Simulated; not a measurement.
# Ba2As2Cd2, r2SCAN: a self-consistent calculation at fixed positions

Program: an electronic-structure code (development build), plane waves with its own PAW datasets. The cell is a known structure type with other elements put in, at an estimated volume. It was generated, and needn't be a real material.

## Input

Lengths are in Å, energies in eV and positions fractional. Keys for the starting density, mixing and convergence are left out.

```yaml
crystal:
  lattice:
    - [4.828398, 0.0, 0.0]
    - [-2.414199, 4.18152, 0.0]
    - [0.0, 0.0, 9.656796]
  atoms:
    - { symbol: Ba, position: [0.0, 0.0, 0.0] }
    - { symbol: Ba, position: [0.0, 0.0, 0.5] }
    - { symbol: As, position: [0.3333, 0.6667, 0.75] }
    - { symbol: As, position: [0.6666, 0.3333, 0.25] }
    - { symbol: Cd, position: [0.3333, 0.6667, 0.25] }
    - { symbol: Cd, position: [0.6666, 0.3333, 0.75] }
kpoints:
  mp_grid: { grid: [4, 4, 2], shift: [0.0, 0.0, 0.0] }
magnetization:
  spin_polarized: false
scf:
  occupations: { method: methfessel_paxton, width: 0.0613 }
  lower_state_search: "off"
hamiltonian:
  pseudopotentials: { kind: paw }
  xc: r2scan
basis:
  ecutwfc: 500
```

## Result

- Free energy: -38198.9746 eV per cell, -6366.4958 eV per atom (its zero depends on the PAW datasets)
- Energy extrapolated to zero smearing: -38198.9713 eV per cell
- Valence electrons: 90
- k-points at the start of the run: 14
- Spin: not polarised

Electrons near each atom are the smooth valence density's integral over a sphere (radii in Å: Ba 1.40, As 1.40, Cd 1.40). The spheres may overlap, only waves up to 11 Å⁻¹ are summed, and the values aren't ionic charges.

| Atom | Electrons |
|---|---|
| Ba 1 | 7.34 |
| Ba 2 | 7.34 |
| As 3 | 13.96 |
| As 4 | 13.96 |
| Cd 5 | 18.75 |
| Cd 6 | 18.75 |

Long-wave Fourier components of the smooth valence density, as its integral over the cell times exp(-iG·r), in electrons:

| h k l | d, Å | Re | Im |
|---|---|---|---|
| 0 0 2 | 4.828 | -46.9 | 0.00 |
| 0 1 0 | 4.181 | -17.3 | 0.00 |
| 1 0 0 | 4.181 | -17.3 | -0.01 |
| 1 -1 0 | 4.181 | -17.3 | -0.01 |
| 0 1 1 | 3.837 | 6.59 | 0.00 |
| 0 1 -1 | 3.837 | -6.59 | 0.00 |
| 1 0 1 | 3.837 | -6.59 | 0.00 |
| 1 0 -1 | 3.837 | 6.59 | 0.00 |
| 1 -1 1 | 3.837 | 6.59 | 0.00 |
| 1 -1 -1 | 3.837 | -6.59 | 0.00 |
| 0 1 2 | 3.161 | 31.7 | 0.00 |
| 0 1 -2 | 3.161 | 31.7 | 0.00 |
| 1 0 2 | 3.161 | 31.8 | 0.01 |
| 1 0 -2 | 3.161 | 31.8 | 0.01 |

This state isn't known to be the ground state.
